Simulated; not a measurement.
# LiCoO2, a composed functional: a self-consistent calculation at fixed positions

Program: an electronic-structure code (development build), plane waves with its own PAW datasets. The cell is strained, with displaced atoms. It was generated, and needn't be a real material.

## Input

Lengths are in Å, energies in eV and positions fractional. Keys for the starting density, mixing and convergence are left out.

```yaml
crystal:
  lattice:
    - [1.417627, 2.418683, -0.048972]
    - [-1.469569, 2.448671, 0.042503]
    - [-0.134862, -1.628665, 4.731185]
  atoms:
    - { symbol: Li, position: [0.551844, 0.508408, 0.500088] }
    - { symbol: Co, position: [0.976207, 0.052615, 0.003878], spin: 3.0 }
    - { symbol: O, position: [0.28747, 0.151795, 0.74427] }
    - { symbol: O, position: [0.712079, 0.670362, 0.244975] }
kpoints:
  mp_grid: { grid: [7, 7, 4], shift: [0, 0, 0] }
magnetization:
  spin_polarized: true
scf:
  occupations: { method: fermi_dirac }
hamiltonian:
  pseudopotentials: { kind: paw }
  xc: { preset: r2scan0, exx: 0.08 }
basis:
  ecutwfc: 500
```

## Result

- Free energy: -6473.2825 eV per cell, -1618.3206 eV per atom (its zero depends on the PAW datasets)
- Energy extrapolated to zero smearing: -6473.2824 eV per cell
- Valence electrons: 32
- k-points at the start of the run: 99
- Spin: collinear
- Total spin moment of the cell: about 4.0 μB

Electrons near each atom are the smooth valence density's integral over a sphere (radii in Å: Li 1.40, Co 1.39, O 0.95). The spheres may overlap, only waves up to 11 Å⁻¹ are summed, and the values aren't ionic charges. The spin moments are the program's own, from other spheres that don't overlap.

| Atom | Electrons | Spin moment, μB |
|---|---|---|
| Li 1 | 4.40 | 0.01 |
| Co 2 | 17.22 | 2.85 |
| O 3 | 5.76 | 0.43 |
| O 4 | 5.79 | 0.41 |

Long-wave Fourier components of the smooth valence density, as its integral over the cell times exp(-iG·r), in electrons:

| h k l | d, Å | Re | Im |
|---|---|---|---|
| 0 0 1 | 4.722 | 12.2 | -0.34 |
| 0 1 0 | 2.488 | 9.21 | -3.30 |
| 1 1 -1 | 2.400 | 10.3 | -0.38 |
| 1 0 0 | 2.398 | 7.36 | 2.17 |
| 1 0 -1 | 2.363 | 4.92 | 1.57 |
| 0 0 2 | 2.361 | 5.01 | -1.03 |
| 0 1 -1 | 2.321 | 5.45 | -7.00 |
| 1 1 0 | 2.299 | 5.90 | -6.35 |
| 0 1 1 | 2.098 | 16.3 | 0.08 |
| 1 1 -2 | 2.009 | 16.1 | 1.03 |
| 1 0 1 | 1.968 | 16.4 | 0.90 |
| 1 0 -2 | 1.910 | 8.99 | 2.19 |
| 1 1 1 | 1.843 | 6.60 | -1.82 |
| 0 1 -2 | 1.828 | 6.76 | -2.53 |

This state isn't known to be the ground state. A hybrid can settle in a wrong state on a partly filled d or f shell, so these values are doubtful.
